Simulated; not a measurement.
# B2I6, r2SCAN: a self-consistent calculation at fixed positions

Program: an electronic-structure code (development build), plane waves with its own PAW datasets. The cell is strained, with displaced atoms. It was generated, and needn't be a real material.

## Input

Lengths are in Å, energies in eV and positions fractional. Keys for the starting density, mixing and convergence are left out.

```yaml
crystal:
  lattice:
    - [3.674941, 6.239327, -0.128662]
    - [-3.463047, 6.11699, -0.178589]
    - [0.051817, -0.184108, 7.359579]
  atoms:
    - { symbol: B, position: [0.676772, 0.673279, 0.296419] }
    - { symbol: B, position: [0.346891, 0.304406, 0.735395] }
    - { symbol: I, position: [0.335679, 0.936924, 0.222446] }
    - { symbol: I, position: [0.001648, 0.339356, 0.744654] }
    - { symbol: I, position: [0.688623, 0.335977, 0.273033] }
    - { symbol: I, position: [0.689546, 0.946513, 0.749378] }
    - { symbol: I, position: [0.943371, 0.689752, 0.214527] }
    - { symbol: I, position: [0.312848, 0.678554, 0.755162] }
kpoints:
  mp_grid: { grid: [3, 3, 3], shift: [0.0, 0.0, 0.5] }
magnetization:
  spin_polarized: false
scf:
  occupations: { method: fermi_dirac }
  lower_state_search: "off"
hamiltonian:
  pseudopotentials: { kind: paw }
  xc: r2scan
basis:
  ecutwfc: 500
```

## Result

- Free energy: -45479.2108 eV per cell, -5684.9014 eV per atom (its zero depends on the PAW datasets)
- Energy extrapolated to zero smearing: -45479.2106 eV per cell
- Valence electrons: 108
- k-points at the start of the run: 14
- Spin: not polarised

Electrons near each atom are the smooth valence density's integral over a sphere (radii in Å: B 1.15, I 1.40). The spheres may overlap, only waves up to 11 Å⁻¹ are summed, and the values aren't ionic charges.

| Atom | Electrons |
|---|---|
| B 1 | 2.50 |
| B 2 | 2.08 |
| I 3 | 15.07 |
| I 4 | 15.00 |
| I 5 | 15.06 |
| I 6 | 14.97 |
| I 7 | 15.14 |
| I 8 | 14.98 |

Long-wave Fourier components of the smooth valence density, as its integral over the cell times exp(-iG·r), in electrons:

| h k l | d, Å | Re | Im |
|---|---|---|---|
| 0 0 1 | 7.352 | 2.76 | 0.75 |
| 1 0 0 | 6.271 | 1.87 | 6.28 |
| 1 1 0 | 6.170 | -2.97 | -6.45 |
| 0 1 0 | 6.085 | -1.60 | 12.2 |
| 1 1 -1 | 4.847 | 5.15 | 6.06 |
| 1 0 -1 | 4.800 | -6.96 | -6.08 |
| 0 1 -1 | 4.777 | -1.89 | 6.31 |
| 1 0 1 | 4.743 | 10.9 | -0.94 |
| 1 1 1 | 4.613 | -11.2 | -4.22 |
| 0 1 1 | 4.603 | 6.40 | 5.14 |
| 0 0 2 | 3.676 | -70.8 | -5.17 |
| 2 1 0 | 3.618 | -34.6 | -7.19 |
| 1 -1 0 | 3.567 | -27.7 | 2.14 |
| 1 2 0 | 3.511 | -26.9 | -3.81 |

This state isn't known to be the ground state.
